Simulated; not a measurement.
# YPd2Si2, a composed functional: a self-consistent calculation at fixed positions

Program: an electronic-structure code (development build), plane waves with its own PAW datasets. The cell matches entry 1539347 of the Crystallography Open Database, at 1.046 times its volume per atom.

## Input

Lengths are in Å, energies in eV and positions fractional. Keys for the starting density, mixing and convergence are left out.

```yaml
crystal:
  lattice:
    - [0.0, 4.187244, 0.0]
    - [4.187244, 0.0, 0.0]
    - [2.093622, 2.093622, -4.995255]
  atoms:
    - { symbol: "Y", position: [0.0, 0.0, 0.0] }
    - { symbol: Pd, position: [0.75, 0.25, 0.5] }
    - { symbol: Pd, position: [0.25, 0.75, 0.5] }
    - { symbol: Si, position: [0.375, 0.375, 0.25] }
    - { symbol: Si, position: [0.625, 0.625, 0.75] }
kpoints:
  mp_grid: { grid: [5, 5, 4], shift: [0.0, 0.0, 0.0] }
magnetization:
  spin_polarized: false
scf:
  occupations: { method: fermi_dirac }
  lower_state_search: "off"
hamiltonian:
  pseudopotentials: { kind: paw }
  xc: { exchange: b88, correlation: lda }
basis:
  ecutwfc: 420
```

## Result

- Free energy: -19300.2805 eV per cell, -3860.0561 eV per atom (its zero depends on the PAW datasets)
- Energy extrapolated to zero smearing: -19300.2418 eV per cell
- Valence electrons: 55
- k-points at the start of the run: 33
- Spin: not polarised

Electrons near each atom are the smooth valence density's integral over a sphere (radii in Å: Y 1.40, Pd 1.40, Si 1.40). The spheres may overlap, only waves up to 11 Å⁻¹ are summed, and the values aren't ionic charges.

| Atom | Electrons |
|---|---|
| Y 1 | 8.82 |
| Pd 2 | 17.62 |
| Pd 3 | 17.62 |
| Si 4 | 3.67 |
| Si 5 | 3.67 |

Long-wave Fourier components of the smooth valence density, as its integral over the cell times exp(-iG·r), in electrons:

| h k l | d, Å | Re | Im |
|---|---|---|---|
| 0 0 1 | 4.995 | -22.4 | 0.00 |
| 0 1 0 | 3.862 | 4.00 | 0.00 |
| 0 1 1 | 3.862 | 4.00 | 0.00 |
| 1 0 0 | 3.862 | 4.00 | 0.00 |
| 1 0 1 | 3.862 | 4.00 | 0.00 |
| 1 1 1 | 2.961 | -15.9 | 0.00 |
| 1 -1 0 | 2.961 | -15.9 | 0.00 |
| 0 1 -1 | 2.606 | 5.32 | 0.00 |
| 1 0 -1 | 2.606 | 5.32 | 0.00 |
| 0 1 2 | 2.606 | 5.32 | 0.00 |
| 1 0 2 | 2.606 | 5.32 | 0.00 |
| 1 1 0 | 2.547 | 24.4 | 0.00 |
| 1 -1 1 | 2.547 | 24.4 | 0.00 |
| 1 -1 -1 | 2.547 | 24.4 | 0.00 |

This state isn't known to be the ground state.
